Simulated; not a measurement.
# NbCoB, PBE: a self-consistent calculation at fixed positions

Program: an electronic-structure code (development build), plane waves with its own PAW datasets. The system is an isolated atom, molecule or cluster in a periodic box.

## Input

Lengths are in Å, energies in eV and positions fractional. Keys for the starting density, mixing and convergence are left out.

```yaml
crystal:
  lattice:
    - [10.153092, 0.0, 0.0]
    - [0.0, 8.657459, 0.0]
    - [0.0, 0.0, 11.211533]
  atoms:
    - { symbol: Nb, position: [0.41831955, 0.500464347, 0.378827472], spin: 1 }
    - { symbol: Co, position: [0.430508813, 0.509412993, 0.621172528], spin: 3 }
    - { symbol: B, position: [0.58168045, 0.490587007, 0.540000399] }
kpoints:
  mp_grid: { grid: [1, 1, 1], shift: [0.0, 0.0, 0.0] }
magnetization:
  spin_polarized: true
scf:
  occupations: { method: gaussian, width: 0.0308 }
hamiltonian:
  pseudopotentials: { kind: paw }
  xc: pbe
total_charge: -1
basis:
  ecutwfc: 420
```

## Result

- Free energy: -9825.3777 eV per cell, -3275.1259 eV per atom (its zero depends on the PAW datasets)
- Energy extrapolated to zero smearing: -9825.3777 eV per cell
- Valence electrons: 34
- k-points at the start of the run: 1
- Spin: collinear
- Total spin moment of the cell: about 6.0 μB

Electrons near each atom are the smooth valence density's integral over a sphere (radii in Å: Nb 1.40, Co 1.39, B 1.15). The spheres may overlap, only waves up to 11 Å⁻¹ are summed, and the values aren't ionic charges. The spin moments are the program's own, from other spheres that don't overlap.

| Atom | Electrons | Spin moment, μB |
|---|---|---|
| Nb 1 | 11.14 | 1.88 |
| Co 2 | 16.44 | 1.51 |
| B 3 | 2.62 | -0.06 |

Long-wave Fourier components of the smooth valence density, as its integral over the cell times exp(-iG·r), in electrons:

| h k l | d, Å | Re | Im |
|---|---|---|---|
| 0 0 1 | 11.211 | -24.2 | 3.69 |
| 1 0 0 | 10.153 | -28.4 | -11.5 |
| 0 1 0 | 8.658 | -31.3 | 0.82 |
| 1 0 1 | 7.526 | 20.7 | 3.95 |
| 1 0 -1 | 7.526 | 19.9 | 11.4 |
| 0 1 1 | 6.852 | 21.8 | -4.45 |
| 0 1 -1 | 6.852 | 23.0 | 3.36 |
| 1 1 0 | 6.588 | 26.9 | 10.0 |
| 1 -1 0 | 6.588 | 25.9 | 11.5 |
| 1 1 1 | 5.680 | -19.4 | -2.65 |
| 1 1 -1 | 5.680 | -19.2 | -10.9 |
| 1 -1 1 | 5.680 | -19.7 | -4.17 |
| 1 -1 -1 | 5.680 | -17.4 | -11.3 |
| 0 0 2 | 5.606 | 3.60 | -6.05 |

This state isn't known to be the ground state.
